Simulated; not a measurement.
# Ni4Ga12, r2SCAN: a self-consistent calculation at fixed positions

Program: an electronic-structure code (development build), plane waves with its own PAW datasets. The cell is a known structure type with other elements put in, then strained and with its atoms displaced. It was generated, and needn't be a real material.

## Input

Lengths are in Å, energies in eV and positions fractional. Keys for the starting density, mixing and convergence are left out.

```yaml
crystal:
  lattice:
    - [6.372244, 0.009815, -0.015932]
    - [0.009815, 6.389571, 0.021472]
    - [-0.016506, 0.022245, 6.631516]
  atoms:
    - { symbol: Ni, position: [0.349741, 0.336717, 0.018443] }
    - { symbol: Ni, position: [0.13855, 0.864821, 0.519392] }
    - { symbol: Ni, position: [0.695742, 0.647865, 0.981434] }
    - { symbol: Ni, position: [0.822322, 0.160178, 0.555765] }
    - { symbol: Ga, position: [0.003051, 0.508928, 0.994742] }
    - { symbol: Ga, position: [0.959329, 0.506613, 0.519511] }
    - { symbol: Ga, position: [0.495786, 0.959721, 0.511018] }
    - { symbol: Ga, position: [0.453173, 0.015326, 0.004172] }
    - { symbol: Ga, position: [0.14288, 0.143435, 0.279235] }
    - { symbol: Ga, position: [0.351619, 0.643768, 0.781982] }
    - { symbol: Ga, position: [0.861847, 0.801412, 0.205102] }
    - { symbol: Ga, position: [0.669224, 0.376586, 0.772358] }
    - { symbol: Ga, position: [0.65733, 0.337375, 0.18521] }
    - { symbol: Ga, position: [0.846601, 0.855265, 0.703175] }
    - { symbol: Ga, position: [0.373515, 0.616763, 0.252496] }
    - { symbol: Ga, position: [0.11703, 0.113511, 0.74408] }
kpoints:
  mp_grid: { grid: [3, 3, 3], shift: [0.0, 0.5, 0.5] }
magnetization:
  spin_polarized: false
scf:
  occupations: { method: fermi_dirac }
  lower_state_search: "off"
hamiltonian:
  pseudopotentials: { kind: paw }
  xc: r2scan
basis:
  ecutwfc: 500
```

## Result

- Free energy: -68863.3147 eV per cell, -4303.9572 eV per atom (its zero depends on the PAW datasets)
- Energy extrapolated to zero smearing: -68863.1827 eV per cell
- Valence electrons: 228
- k-points at the start of the run: 14
- Spin: not polarised

Electrons near each atom are the smooth valence density's integral over a sphere (radii in Å: Ni 1.38, Ga 1.40). The spheres may overlap, only waves up to 11 Å⁻¹ are summed, and the values aren't ionic charges.

| Atom | Electrons |
|---|---|
| Ni 1 | 18.13 |
| Ni 2 | 18.08 |
| Ni 3 | 18.39 |
| Ni 4 | 18.06 |
| Ga 5 | 12.30 |
| Ga 6 | 12.04 |
| Ga 7 | 11.96 |
| Ga 8 | 12.06 |
| Ga 9 | 11.94 |
| Ga 10 | 12.02 |
| Ga 11 | 12.20 |
| Ga 12 | 12.34 |
| Ga 13 | 12.14 |
| Ga 14 | 12.46 |
| Ga 15 | 11.94 |
| Ga 16 | 12.29 |

Long-wave Fourier components of the smooth valence density, as its integral over the cell times exp(-iG·r), in electrons:

| h k l | d, Å | Re | Im |
|---|---|---|---|
| 0 0 1 | 6.631 | 6.82 | 11.0 |
| 0 1 0 | 6.389 | -2.48 | 2.82 |
| 1 0 0 | 6.372 | 5.79 | 7.37 |
| 0 1 1 | 4.617 | -44.7 | 1.86 |
| 1 0 -1 | 4.606 | -27.0 | -7.61 |
| 0 1 -1 | 4.586 | -40.9 | -11.1 |
| 1 0 1 | 4.583 | -44.9 | 7.16 |
| 1 1 0 | 4.519 | 7.14 | -7.21 |
| 1 -1 0 | 4.505 | 11.2 | -16.0 |
| 1 -1 -1 | 3.741 | 37.6 | -4.96 |
| 1 1 1 | 3.736 | -30.6 | 15.8 |
| 1 1 -1 | 3.732 | -42.2 | -5.11 |
| 1 -1 1 | 3.712 | 29.2 | -16.7 |
| 0 0 2 | 3.316 | 21.9 | -24.3 |

This state isn't known to be the ground state.
